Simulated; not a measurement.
# Tb2Ge2, r2SCAN: a self-consistent calculation at fixed positions

Program: an electronic-structure code (development build), plane waves with its own PAW datasets. The cell matches entry 1539234 of the Crystallography Open Database, at 0.971 times its volume per atom.

## Input

Lengths are in Å, energies in eV and positions fractional. Keys for the starting density, mixing and convergence are left out.

```yaml
crystal:
  lattice:
    - [4.238043, 0.0, 0.0]
    - [2.119022, -5.283295, 0.0]
    - [0.0, 0.0, -3.880879]
  atoms:
    - { symbol: Tb, position: [0.1413, 0.7174, 0.75] }
    - { symbol: Tb, position: [0.8587, 0.2826, 0.25] }
    - { symbol: Ge, position: [0.422, 0.156, 0.75] }
    - { symbol: Ge, position: [0.578, 0.844, 0.25] }
kpoints:
  mp_grid: { grid: [5, 4, 5], shift: [0.0, 0.5, 0.5] }
magnetization:
  spin_polarized: false
scf:
  occupations: { method: methfessel_paxton, width: 0.0777 }
hamiltonian:
  pseudopotentials: { kind: paw }
  xc: r2scan
basis:
  ecutwfc: 500
```

## Result

- Free energy: -28511.7799 eV per cell, -7127.9450 eV per atom (its zero depends on the PAW datasets)
- Energy extrapolated to zero smearing: -28511.7802 eV per cell
- Valence electrons: 66
- k-points at the start of the run: 50 (the crystal's symmetry wasn't imposed)
- Spin: not polarised

Electrons near each atom are the smooth valence density's integral over a sphere (radii in Å: Tb 1.40, Ge 1.40). The spheres may overlap, only waves up to 11 Å⁻¹ are summed, and the values aren't ionic charges.

| Atom | Electrons |
|---|---|
| Tb 1 | 16.85 |
| Tb 2 | 16.85 |
| Ge 3 | 13.20 |
| Ge 4 | 13.20 |

Long-wave Fourier components of the smooth valence density, as its integral over the cell times exp(-iG·r), in electrons:

| h k l | d, Å | Re | Im |
|---|---|---|---|
| 0 1 0 | 5.283 | 7.22 | 0.00 |
| 1 1 0 | 3.933 | -2.12 | 0.00 |
| 1 0 0 | 3.933 | -2.12 | 0.00 |
| 0 1 1 | 3.128 | -6.73 | 0.00 |
| 0 1 -1 | 3.128 | 6.73 | 0.00 |
| 1 1 1 | 2.763 | -25.5 | 0.00 |
| 1 1 -1 | 2.763 | 25.4 | 0.00 |
| 1 0 1 | 2.763 | 25.5 | 0.00 |
| 1 0 -1 | 2.763 | -25.4 | 0.00 |
| 1 2 0 | 2.709 | -20.6 | 0.00 |
| 1 -1 0 | 2.709 | -20.6 | 0.00 |
| 0 2 0 | 2.642 | -26.1 | 0.00 |
| 1 2 1 | 2.221 | -23.7 | 0.00 |
| 1 2 -1 | 2.221 | 23.7 | 0.00 |

This state isn't known to be the ground state.
